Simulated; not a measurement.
# NdBr3Cs, LDA +U with spin-orbit coupling: a self-consistent calculation at fixed positions

Program: an electronic-structure code (development build), plane waves with its own PAW datasets. The cell is a known structure type with other elements put in, at an estimated volume. It was generated, and needn't be a real material.

## Input

Lengths are in Å, energies in eV and positions fractional. Keys for the starting density, mixing and convergence are left out.

```yaml
crystal:
  lattice:
    - [6.19743672, 0.0, 0.0]
    - [0.0, 6.19743672, 0.0]
    - [0.0, 0.0, 6.19743672]
  atoms:
    - { symbol: Nd, position: [0.0, 0.0, 0.0] }
    - { symbol: Br, position: [0.5, 0.0, 0.0] }
    - { symbol: Br, position: [0.0, 0.5, 0.0] }
    - { symbol: Br, position: [0.0, 0.0, 0.5] }
    - { symbol: Cs, position: [0.5, 0.5, 0.5] }
kpoints:
  mp_grid: { grid: [3, 3, 3], shift: [0.0, 0.0, 0.0] }
magnetization:
  noncollinear: true
  spin_orbit: true
scf:
  occupations: { method: fermi_dirac, width: 0.0675 }
hamiltonian:
  pseudopotentials: { kind: paw_fr }
  xc: lda
  hubbard:
    projectors: all-electron-ortho-atomic
    sites: [{ species: Nd, l: f, u_eff: 2.22 }]
basis:
  ecutwfc: 420
```

## Result

- Free energy: -20748.3996 eV per cell, -4149.6799 eV per atom (its zero depends on the PAW datasets)
- Energy extrapolated to zero smearing: -20748.3788 eV per cell
- Valence electrons: 44
- k-points at the start of the run: 14 (the crystal's symmetry wasn't imposed)
- Spin: spinor wavefunctions, with every site's spin moment under 0.01 μB

Electrons near each atom are the smooth valence density's integral over a sphere (radii in Å: Nd 1.40, Br 1.40, Cs 1.40). The spheres may overlap, only waves up to 11 Å⁻¹ are summed, and the values aren't ionic charges.

| Atom | Electrons |
|---|---|
| Nd 1 | 11.54 |
| Br 2 | 6.05 |
| Br 3 | 6.05 |
| Br 4 | 6.05 |
| Cs 5 | 6.65 |

Eigenvalues of the Hubbard occupation matrices (spin and orbital together):

- Nd 1 4f: 0.00 0.00 0.00 0.00 0.01 0.01 0.01 0.01 0.01 0.01 0.94 0.94 0.98 0.98

Long-wave Fourier components of the smooth valence density, as its integral over the cell times exp(-iG·r), in electrons:

| h k l | d, Å | Re | Im |
|---|---|---|---|
| 0 0 1 | 6.197 | 10.4 | 0.00 |
| 0 1 0 | 6.197 | 10.4 | 0.00 |
| 1 0 0 | 6.197 | 10.4 | 0.00 |
| 0 1 1 | 4.382 | 9.74 | 0.00 |
| 0 1 -1 | 4.382 | 9.74 | 0.00 |
| 1 0 1 | 4.382 | 9.74 | 0.00 |
| 1 0 -1 | 4.382 | 9.74 | 0.00 |
| 1 1 0 | 4.382 | 9.74 | 0.00 |
| 1 -1 0 | 4.382 | 9.74 | 0.00 |
| 1 1 1 | 3.578 | -7.37 | 0.00 |
| 1 1 -1 | 3.578 | -7.37 | 0.00 |
| 1 -1 1 | 3.578 | -7.37 | 0.00 |
| 1 -1 -1 | 3.578 | -7.37 | 0.00 |
| 0 0 2 | 3.099 | 19.4 | 0.00 |

A later search on this cell and these settings reached a state 377 meV per atom lower, so the state above isn't the ground state. An open f shell has many self-consistent states, and a run often ends in a higher one.
